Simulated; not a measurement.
# Rh4Pb8, r2SCAN: a self-consistent calculation at fixed positions

Program: an electronic-structure code (development build), plane waves with its own PAW datasets. The cell is a slab in vacuum. It was generated, and needn't be a real material.

## Input

Lengths are in Å, energies in eV and positions fractional. Keys for the starting density, mixing and convergence are left out.

```yaml
crystal:
  lattice:
    - [5.634668, 0.0, 0.0]
    - [-1.472378, 5.346513, 0.0]
    - [0.0, 0.0, 24.44463532]
  atoms:
    - { symbol: Rh, position: [0.670436, 0.301154, 0.448674] }
    - { symbol: Rh, position: [0.252818, 0.773279, 0.63893903] }
    - { symbol: Rh, position: [0.90047, 0.117526, 0.36340811] }
    - { symbol: Rh, position: [0.444286, 0.526341, 0.54927253] }
    - { symbol: Pb, position: [0.527754, 0.773764, 0.43715092] }
    - { symbol: Pb, position: [0.092104, 0.214708, 0.62256925] }
    - { symbol: Pb, position: [0.15145, 0.171536, 0.47212907] }
    - { symbol: Pb, position: [0.704769, 0.612456, 0.65227544] }
    - { symbol: Pb, position: [0.057257, 0.624114, 0.37869762] }
    - { symbol: Pb, position: [0.59708, 0.0793, 0.56300224] }
    - { symbol: Pb, position: [0.453101, 0.250593, 0.34772456] }
    - { symbol: Pb, position: [0.016243, 0.687467, 0.52627023] }
kpoints:
  mp_grid: { grid: [4, 4, 1], shift: [0.5, 0.0, 0.0] }
magnetization:
  spin_polarized: false
scf:
  occupations: { method: fermi_dirac, width: 0.0702 }
  lower_state_search: "off"
hamiltonian:
  pseudopotentials: { kind: paw }
  xc: r2scan
efield:
  axis: 3
  dipole_correction: true
  amplitude: -0.216
basis:
  ecutwfc: 500
```

## Result

- Free energy: -121025.5650 eV per cell, -10085.4638 eV per atom (its zero depends on the PAW datasets)
- Energy extrapolated to zero smearing: -121025.4912 eV per cell
- Valence electrons: 180
- k-points at the start of the run: 8
- Spin: not polarised

Electrons near each atom are the smooth valence density's integral over a sphere (radii in Å: Rh 1.40, Pb 1.40). The spheres may overlap, only waves up to 11 Å⁻¹ are summed, and the values aren't ionic charges.

| Atom | Electrons |
|---|---|
| Rh 1 | 16.22 |
| Rh 2 | 16.06 |
| Rh 3 | 16.09 |
| Rh 4 | 16.19 |
| Pb 5 | 12.07 |
| Pb 6 | 12.02 |
| Pb 7 | 12.08 |
| Pb 8 | 11.94 |
| Pb 9 | 12.04 |
| Pb 10 | 12.06 |
| Pb 11 | 11.98 |
| Pb 12 | 12.05 |

Long-wave Fourier components of the smooth valence density, as its integral over the cell times exp(-iG·r), in electrons:

| h k l | d, Å | Re | Im |
|---|---|---|---|
| 0 0 1 | 24.445 | -143 | -0.02 |
| 0 0 2 | 12.222 | 57.4 | 0.61 |
| 0 0 3 | 8.148 | 18.2 | -1.52 |
| 0 0 4 | 6.111 | -43.2 | 1.87 |
| 1 0 0 | 5.432 | -5.67 | -2.76 |
| 0 1 0 | 5.346 | -7.61 | -7.62 |
| 1 0 1 | 5.303 | 17.4 | -2.58 |
| 1 0 -1 | 5.303 | -3.28 | 6.02 |
| 0 1 1 | 5.223 | -15.7 | -0.99 |
| 0 1 -1 | 5.223 | 29.6 | 14.2 |
| 1 0 2 | 4.964 | -26.9 | 7.87 |
| 1 0 -2 | 4.964 | 5.92 | -6.08 |
| 0 1 2 | 4.898 | 20.9 | 4.68 |
| 0 1 -2 | 4.898 | -32.5 | -13.2 |

This state isn't known to be the ground state.
